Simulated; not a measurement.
# Tb2Cr2O8, r2SCAN: a self-consistent calculation at fixed positions

Program: an electronic-structure code (development build), plane waves with its own PAW datasets. The cell matches entry 1008137 of the Crystallography Open Database, at 1.010 times its volume per atom.

## Input

Lengths are in Å, energies in eV and positions fractional. Keys for the starting density, mixing and convergence are left out.

```yaml
crystal:
  lattice:
    - [-3.5971619, 3.5971619, 3.15767601]
    - [3.5971619, -3.5971619, 3.15767601]
    - [3.5971619, 3.5971619, -3.15767601]
  atoms:
    - { symbol: Tb, position: [0.0, 0.0, 0.0] }
    - { symbol: Tb, position: [0.75, 0.25, 0.5] }
    - { symbol: Cr, position: [0.5, 0.5, 0.0] }
    - { symbol: Cr, position: [0.25, 0.75, 0.5] }
    - { symbol: O, position: [0.514, 0.332, 0.182] }
    - { symbol: O, position: [0.082, 0.4, 0.318] }
    - { symbol: O, position: [0.15, 0.332, 0.818] }
    - { symbol: O, position: [0.082, 0.764, 0.682] }
    - { symbol: O, position: [0.236, 0.918, 0.318] }
    - { symbol: O, position: [0.668, 0.486, 0.818] }
    - { symbol: O, position: [0.6, 0.918, 0.682] }
    - { symbol: O, position: [0.668, 0.85, 0.182] }
kpoints:
  mp_grid: { grid: [4, 4, 4], shift: [0.5, 0.5, 0.5] }
magnetization:
  spin_polarized: false
scf:
  occupations: { method: fermi_dirac }
  lower_state_search: standard
hamiltonian:
  pseudopotentials: { kind: paw }
  xc: r2scan
basis:
  ecutwfc: 500
```

## Result

- Free energy: -31228.5591 eV per cell, -2602.3799 eV per atom (its zero depends on the PAW datasets)
- Energy extrapolated to zero smearing: -31228.3537 eV per cell
- Valence electrons: 114
- k-points at the start of the run: 32 (the crystal's symmetry wasn't imposed)
- Spin: not polarised

Electrons near each atom are the smooth valence density's integral over a sphere (radii in Å: Tb 1.40, Cr 1.40, O 0.95). The spheres may overlap, only waves up to 11 Å⁻¹ are summed, and the values aren't ionic charges.

| Atom | Electrons |
|---|---|
| Tb 1 | 16.76 |
| Tb 2 | 16.76 |
| Cr 3 | 16.27 |
| Cr 4 | 16.27 |
| O 5 | 5.75 |
| O 6 | 5.75 |
| O 7 | 5.75 |
| O 8 | 5.75 |
| O 9 | 5.75 |
| O 10 | 5.75 |
| O 11 | 5.75 |
| O 12 | 5.75 |

Long-wave Fourier components of the smooth valence density, as its integral over the cell times exp(-iG·r), in electrons:

| h k l | d, Å | Re | Im |
|---|---|---|---|
| 0 0 1 | 5.087 | 0.00 | -0.03 |
| 0 1 0 | 4.746 | 1.50 | -1.50 |
| 0 1 -1 | 4.746 | 1.50 | 1.50 |
| 1 0 0 | 4.746 | 1.49 | 1.49 |
| 1 0 -1 | 4.746 | 1.49 | -1.49 |
| 1 -1 1 | 3.597 | 53.1 | 0.00 |
| 1 -1 -1 | 3.597 | 53.1 | 0.00 |
| 0 1 1 | 2.867 | -4.81 | -4.81 |
| 0 1 -2 | 2.867 | -4.81 | 4.81 |
| 1 0 1 | 2.867 | -4.77 | 4.77 |
| 1 0 -2 | 2.867 | -4.77 | -4.77 |
| 1 -2 0 | 2.867 | -4.79 | 4.79 |
| 1 -2 1 | 2.867 | -4.79 | -4.79 |
| 2 -1 0 | 2.867 | -4.78 | 4.78 |

This state isn't known to be the ground state.
